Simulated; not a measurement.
# FeO3Ba, a composed functional: a self-consistent calculation at fixed positions

Program: an electronic-structure code (development build), plane waves with its own PAW datasets. The cell is strained, with displaced atoms. It was generated, and needn't be a real material.

## Input

Lengths are in Å, energies in eV and positions fractional. Keys for the starting density, mixing and convergence are left out.

```yaml
crystal:
  lattice:
    - [4.119856, 0.038814, 0.100226]
    - [0.038814, 4.086727, 0.036447]
    - [0.100226, 0.036447, 4.060351]
  atoms:
    - { symbol: Fe, position: [0.522654, 0.54443, 0.52536] }
    - { symbol: O, position: [0.485822, 0.460076, 0.021311] }
    - { symbol: O, position: [0.025513, 0.497277, 0.500122] }
    - { symbol: O, position: [0.499054, 0.971329, 0.522074] }
    - { symbol: Ba, position: [0.986567, 0.984701, 0.994039] }
kpoints:
  mp_grid: { grid: [5, 5, 5], shift: [0.0, 0.5, 0.0] }
magnetization:
  spin_polarized: false
scf:
  occupations: { method: fermi_dirac }
  lower_state_search: "off"
hamiltonian:
  pseudopotentials: { kind: paw }
  xc: { exchange: { rpbe: 0.76, pbe: 0.24 }, correlation: pbe }
basis:
  ecutwfc: 420
```

## Result

- Free energy: -12147.8433 eV per cell, -2429.5687 eV per atom (its zero depends on the PAW datasets)
- Energy extrapolated to zero smearing: -12147.7093 eV per cell
- Valence electrons: 44
- k-points at the start of the run: 63
- Spin: not polarised

Electrons near each atom are the smooth valence density's integral over a sphere (radii in Å: Fe 1.40, O 0.95, Ba 1.40). The spheres may overlap, only waves up to 11 Å⁻¹ are summed, and the values aren't ionic charges.

| Atom | Electrons |
|---|---|
| Fe 1 | 16.14 |
| O 2 | 5.55 |
| O 3 | 5.55 |
| O 4 | 5.63 |
| Ba 5 | 7.40 |

Long-wave Fourier components of the smooth valence density, as the integral over the cell of the density times exp(-iG·r), in electrons:

| h k l | d, Å | Re | Im |
|---|---|---|---|
| 1 0 0 | 4.116 | -12.6 | 0.97 |
| 0 1 0 | 4.086 | -12.2 | 3.65 |
| 0 0 1 | 4.056 | -12.5 | 2.27 |
| 1 0 1 | 2.962 | 9.54 | -2.60 |
| 1 1 0 | 2.926 | 8.79 | -2.72 |
| 0 1 1 | 2.904 | 8.84 | -4.94 |
| 1 -1 0 | 2.873 | 9.76 | 2.33 |
| 0 1 -1 | 2.854 | 10.2 | -4.08 |
| 1 0 -1 | 2.821 | 9.69 | 0.68 |
| 1 1 1 | 2.428 | 5.03 | 6.36 |
| 1 -1 1 | 2.369 | 2.89 | -2.63 |
| 1 1 -1 | 2.322 | 2.77 | 5.07 |
| 1 -1 -1 | 2.321 | 3.44 | -3.79 |
| 2 0 0 | 2.058 | 18.4 | -2.63 |

This state isn't known to be the ground state. Spin polarisation was switched off, and a magnetic state may lie much lower.
